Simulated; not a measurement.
# Mn2W2O8, PBE +U: a self-consistent calculation at fixed positions

Program: an electronic-structure code (development build), plane waves with its own PAW datasets. The cell is strained, with displaced atoms. It was generated, and needn't be a real material.

## Input

Lengths are in Å, energies in eV and positions fractional. Keys for the starting density, mixing and convergence are left out.

```yaml
crystal:
  lattice:
    - [4.960381, -0.051821, 0.076735]
    - [-0.061803, 5.749369, -0.009799]
    - [-0.022718, -0.007427, 4.986821]
  atoms:
    - { symbol: Mn, position: [0.491637, 0.672185, 0.248745], spin: 4.5 }
    - { symbol: Mn, position: [0.504202, 0.329225, 0.751924], spin: -4.5 }
    - { symbol: W, position: [0.011533, 0.18607, 0.256647], spin: 1.0 }
    - { symbol: W, position: [0.020727, 0.815466, 0.761503], spin: -1.0 }
    - { symbol: O, position: [0.196683, 0.103721, 0.964192], spin: 0.0 }
    - { symbol: O, position: [0.796274, 0.112597, 0.570376], spin: 0.0 }
    - { symbol: O, position: [0.774542, 0.894366, 0.056316], spin: 0.0 }
    - { symbol: O, position: [0.200357, 0.919473, 0.45163], spin: 0.0 }
    - { symbol: O, position: [0.225869, 0.378251, 0.413332], spin: 0.0 }
    - { symbol: O, position: [0.762855, 0.374048, 0.101881], spin: 0.0 }
    - { symbol: O, position: [0.739747, 0.624047, 0.606756], spin: 0.0 }
    - { symbol: O, position: [0.244443, 0.628171, 0.899912], spin: 0.0 }
kpoints:
  mp_grid: { grid: [4, 3, 4], shift: [0.0, 0.0, 0.5] }
magnetization:
  spin_polarized: true
scf:
  occupations: { method: gaussian, width: 0.0908 }
hamiltonian:
  pseudopotentials: { kind: paw }
  xc: pbe
  hubbard:
    projectors: all-electron-ortho-atomic
    sites:
      - { species: Mn, l: d, u: 2.93, j: 0.67 }
      - { species: W, l: d, u: 1.71, j: 0.49 }
basis:
  ecutwfc: 420
```

## Result

- Free energy: -33105.6546 eV per cell, -2758.8045 eV per atom (its zero depends on the PAW datasets)
- Energy extrapolated to zero smearing: -33105.6546 eV per cell
- Valence electrons: 106
- k-points at the start of the run: 24
- Spin: collinear
- Total spin moment of the cell: about 0.0 μB

Electrons near each atom are the smooth valence density's integral over a sphere (radii in Å: Mn 1.40, W 1.40, O 0.95). The spheres may overlap, only waves up to 11 Å⁻¹ are summed, and the values aren't ionic charges. The spin moments are the program's own, from other spheres that don't overlap.

| Atom | Electrons | Spin moment, μB |
|---|---|---|
| Mn 1 | 13.98 | 4.12 |
| Mn 2 | 14.01 | -4.13 |
| W 3 | 14.02 | -0.01 |
| W 4 | 13.51 | 0.01 |
| O 5 | 5.88 | -0.01 |
| O 6 | 5.76 | -0.01 |
| O 7 | 5.73 | 0.01 |
| O 8 | 5.82 | 0.01 |
| O 9 | 5.88 | 0.00 |
| O 10 | 5.75 | 0.00 |
| O 11 | 5.70 | 0.00 |
| O 12 | 5.87 | 0.00 |

Long-wave Fourier components of the smooth valence density, as its integral over the cell times exp(-iG·r), in electrons:

| h k l | d, Å | Re | Im |
|---|---|---|---|
| 0 1 0 | 5.748 | -1.40 | -0.78 |
| 0 0 1 | 4.987 | 0.68 | 0.52 |
| 1 0 0 | 4.960 | 2.45 | -1.86 |
| 1 -1 0 | 3.795 | 20.4 | 0.82 |
| 0 1 -1 | 3.772 | 0.41 | 2.18 |
| 0 1 1 | 3.761 | 0.03 | 1.27 |
| 1 1 0 | 3.716 | 22.1 | -2.73 |
| 1 0 1 | 3.536 | -1.22 | -0.10 |
| 1 0 -1 | 3.498 | 0.54 | 1.02 |
| 1 -1 1 | 3.035 | 29.6 | -1.53 |
| 1 -1 -1 | 3.005 | -31.4 | 0.40 |
| 1 1 1 | 2.989 | -29.9 | 3.60 |
| 1 1 -1 | 2.971 | 30.8 | -1.20 |
| 0 2 0 | 2.874 | -15.3 | -0.39 |

This state isn't known to be the ground state.
